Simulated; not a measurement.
# SbCl6Rb2, r2SCAN0: a self-consistent calculation at fixed positions

Program: an electronic-structure code (development build), plane waves with its own PAW datasets. The cell matches entry 1518096 of the Crystallography Open Database, at 0.982 times its volume per atom.

## Input

Lengths are in Å, energies in eV and positions fractional. Keys for the starting density, mixing and convergence are left out.

```yaml
crystal:
  lattice:
    - [0.0, 5.038647, 5.038647]
    - [5.038647, 0.0, 5.038647]
    - [5.038647, 5.038647, 0.0]
  atoms:
    - { symbol: Sb, position: [0.0, 0.0, 0.0] }
    - { symbol: Cl, position: [0.7603, 0.2397, 0.2397] }
    - { symbol: Cl, position: [0.2397, 0.7603, 0.2397] }
    - { symbol: Cl, position: [0.2397, 0.7603, 0.7603] }
    - { symbol: Cl, position: [0.7603, 0.2397, 0.7603] }
    - { symbol: Cl, position: [0.2397, 0.2397, 0.7603] }
    - { symbol: Cl, position: [0.7603, 0.7603, 0.2397] }
    - { symbol: Rb, position: [0.25, 0.25, 0.25] }
    - { symbol: Rb, position: [0.75, 0.75, 0.75] }
kpoints:
  mp_grid: { grid: [2, 2, 2], shift: [0, 0, 0] }
magnetization:
  spin_polarized: false
scf:
  occupations: { method: fermi_dirac }
hamiltonian:
  pseudopotentials: { kind: paw }
  xc: r2scan0
basis:
  ecutwfc: 500
```

## Result

The hybrid ran on the mesh above. Its free energy and density were then corrected to a 3×3×3 mesh, by adding the change that an r2SCAN run showed between the two meshes.

- Free energy: -19568.0348 eV per cell, -2174.2261 eV per atom (its zero depends on the PAW datasets)
- Valence electrons: 75
- k-points at the start of the run: 3
- Spin: not polarised

Electrons near each atom are the smooth valence density's integral over a sphere (radii in Å: Sb 1.40, Cl 1.28, Rb 1.40). The spheres may overlap, only waves up to 11 Å⁻¹ are summed, and the values aren't ionic charges.

| Atom | Electrons |
|---|---|
| Sb 1 | 13.19 |
| Cl 2 | 6.26 |
| Cl 3 | 6.26 |
| Cl 4 | 6.26 |
| Cl 5 | 6.26 |
| Cl 6 | 6.26 |
| Cl 7 | 6.26 |
| Rb 8 | 7.44 |
| Rb 9 | 7.44 |

Long-wave Fourier components of the smooth valence density, as the integral over the cell of the density times exp(-iG·r), in electrons:

| h k l | d, Å | Re | Im |
|---|---|---|---|
| 0 0 1 | 5.818 | 14.7 | 0.00 |
| 0 1 0 | 5.818 | 14.7 | 0.00 |
| 1 0 0 | 5.818 | 14.7 | 0.00 |
| 1 1 1 | 5.818 | 14.7 | 0.00 |
| 0 1 1 | 5.039 | 9.99 | 0.00 |
| 1 0 1 | 5.039 | 9.99 | 0.00 |
| 1 1 0 | 5.039 | 9.99 | 0.00 |
| 0 1 -1 | 3.563 | 11.4 | 0.00 |
| 1 0 -1 | 3.563 | 11.4 | 0.00 |
| 1 1 2 | 3.563 | 11.4 | 0.00 |
| 1 -1 0 | 3.563 | 11.4 | 0.00 |
| 1 2 1 | 3.563 | 11.4 | 0.00 |
| 2 1 1 | 3.563 | 11.4 | 0.00 |
| 0 1 2 | 3.038 | 8.34 | 0.00 |

This state isn't known to be the ground state.
